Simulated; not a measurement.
# Pb4Sr, HSE06: a self-consistent calculation at fixed positions

Program: an electronic-structure code (development build), plane waves with its own PAW datasets. The cell is a known structure type with other elements put in, at an estimated volume. It was generated, and needn't be a real material.

## Input

Lengths are in Å, energies in eV and positions fractional. Keys for the starting density, mixing and convergence are left out.

```yaml
crystal:
  lattice:
    - [0.0, 5.092399, 0.0]
    - [5.092399, 0.0, 0.0]
    - [2.546199, 2.546199, -6.036056]
  atoms:
    - { symbol: Pb, position: [0.75, 0.25, 0.5] }
    - { symbol: Pb, position: [0.25, 0.75, 0.5] }
    - { symbol: Pb, position: [0.377, 0.377, 0.246] }
    - { symbol: Pb, position: [0.623, 0.623, 0.754] }
    - { symbol: Sr, position: [0.0, 0.0, 0.0] }
kpoints:
  mp_grid: { grid: [2, 2, 2], shift: [0, 0, 0] }
magnetization:
  spin_polarized: false
scf:
  occupations: { method: fermi_dirac, width: 0.0482 }
hamiltonian:
  pseudopotentials: { kind: paw }
  xc: hse06
basis:
  ecutwfc: 420
```

## Result

The hybrid ran on the mesh above. Its free energy and density were then corrected to a 4×4×3 mesh, by adding the change that a PBE run showed between the two meshes.

- Free energy: -51187.2140 eV per cell, -10237.4428 eV per atom (its zero depends on the PAW datasets)
- Valence electrons: 66
- k-points at the start of the run: 4
- Spin: not polarised

Electrons near each atom are the smooth valence density's integral over a sphere (radii in Å: Pb 1.40, Sr 1.40). The spheres may overlap, only waves up to 11 Å⁻¹ are summed, and the values aren't ionic charges.

| Atom | Electrons |
|---|---|
| Pb 1 | 12.12 |
| Pb 2 | 12.12 |
| Pb 3 | 12.18 |
| Pb 4 | 12.18 |
| Sr 5 | 7.92 |

Long-wave Fourier components of the smooth valence density, as its integral over the cell times exp(-iG·r), in electrons:

| h k l | d, Å | Re | Im |
|---|---|---|---|
| 0 0 1 | 6.036 | -15.1 | 0.00 |
| 1 0 0 | 4.692 | -8.40 | 0.00 |
| 0 1 0 | 4.692 | -8.40 | 0.00 |
| 0 1 1 | 4.692 | -8.38 | 0.00 |
| 1 0 1 | 4.692 | -8.38 | 0.00 |
| 1 1 1 | 3.601 | 5.48 | 0.00 |
| 1 -1 0 | 3.601 | 5.50 | 0.00 |
| 1 0 -1 | 3.157 | 15.5 | 0.00 |
| 0 1 2 | 3.157 | 15.5 | 0.00 |
| 0 1 -1 | 3.157 | 15.5 | 0.00 |
| 1 0 2 | 3.157 | 15.5 | 0.00 |
| 1 1 0 | 3.092 | 20.5 | 0.00 |
| 1 1 2 | 3.092 | 20.5 | 0.00 |
| 1 -1 -1 | 3.092 | 20.5 | 0.00 |

This state isn't known to be the ground state.
